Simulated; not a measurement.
# Ba3As4Li3, r2SCAN: a self-consistent calculation at fixed positions

Program: an electronic-structure code (development build), plane waves with its own PAW datasets. The cell is a crystal's, with a point defect. It was generated, and needn't be a real material.

## Input

Lengths are in Å, energies in eV and positions fractional. Keys for the starting density, mixing and convergence are left out.

```yaml
crystal:
  lattice:
    - [-0.131924, 7.375962, -0.159928]
    - [4.537028, -0.086498, 0.059486]
    - [2.103629, 3.819107, -7.614472]
  atoms:
    - { symbol: Ba, position: [0.965381, 0.980245, 0.000393] }
    - { symbol: Ba, position: [0.654646, 0.137271, 0.739866] }
    - { symbol: Ba, position: [0.367056, 0.867447, 0.255206] }
    - { symbol: As, position: [0.668992, 0.487811, 0.008093] }
    - { symbol: As, position: [0.312285, 0.499765, 0.004344] }
    - { symbol: As, position: [0.22904, 0.216544, 0.575021] }
    - { symbol: As, position: [0.797957, 0.767965, 0.438422] }
    - { symbol: Li, position: [0.61351, 0.328337, 0.359667] }
    - { symbol: Li, position: [0.037033, 0.350715, 0.361376] }
    - { symbol: Li, position: [0.952841, 0.649739, 0.673754] }
kpoints:
  mp_grid: { grid: [3, 4, 3], shift: [0.5, 0.0, 0.5] }
magnetization:
  spin_polarized: false
scf:
  occupations: { method: fermi_dirac, width: 0.1243 }
  lower_state_search: "off"
hamiltonian:
  pseudopotentials: { kind: paw }
  xc: r2scan
basis:
  ecutwfc: 500
```

## Result

- Free energy: -37976.1783 eV per cell, -3797.6178 eV per atom (its zero depends on the PAW datasets)
- Energy extrapolated to zero smearing: -37976.0697 eV per cell
- Valence electrons: 99
- k-points at the start of the run: 19
- Spin: not polarised

Electrons near each atom are the smooth valence density's integral over a sphere (radii in Å: Ba 1.40, As 1.40, Li 1.40). The spheres may overlap, only waves up to 11 Å⁻¹ are summed, and the values aren't ionic charges.

| Atom | Electrons |
|---|---|
| Ba 1 | 7.41 |
| Ba 2 | 7.43 |
| Ba 3 | 7.44 |
| As 4 | 14.22 |
| As 5 | 14.03 |
| As 6 | 14.00 |
| As 7 | 14.06 |
| Li 8 | 2.66 |
| Li 9 | 2.73 |
| Li 10 | 2.72 |

Long-wave Fourier components of the smooth valence density, as its integral over the cell times exp(-iG·r), in electrons:

| h k l | d, Å | Re | Im |
|---|---|---|---|
| 0 0 1 | 7.557 | 5.06 | -1.76 |
| 1 0 1 | 6.740 | -11.4 | 1.99 |
| 1 0 0 | 6.510 | -5.01 | 2.84 |
| 0 1 0 | 4.373 | -11.0 | -2.06 |
| 0 1 1 | 4.313 | -6.55 | 2.90 |
| 1 0 2 | 4.246 | -13.2 | 1.87 |
| 1 0 -1 | 4.076 | -12.8 | -2.26 |
| 1 -1 0 | 3.925 | 25.9 | -4.05 |
| 1 1 1 | 3.800 | 27.8 | -0.84 |
| 0 0 2 | 3.779 | 31.3 | -1.04 |
| 2 0 1 | 3.683 | 15.8 | -3.91 |
| 1 -1 1 | 3.549 | -4.82 | 5.08 |
| 1 -1 -1 | 3.421 | -5.67 | 3.18 |
| 0 1 -1 | 3.413 | -30.3 | -1.29 |

This state isn't known to be the ground state.
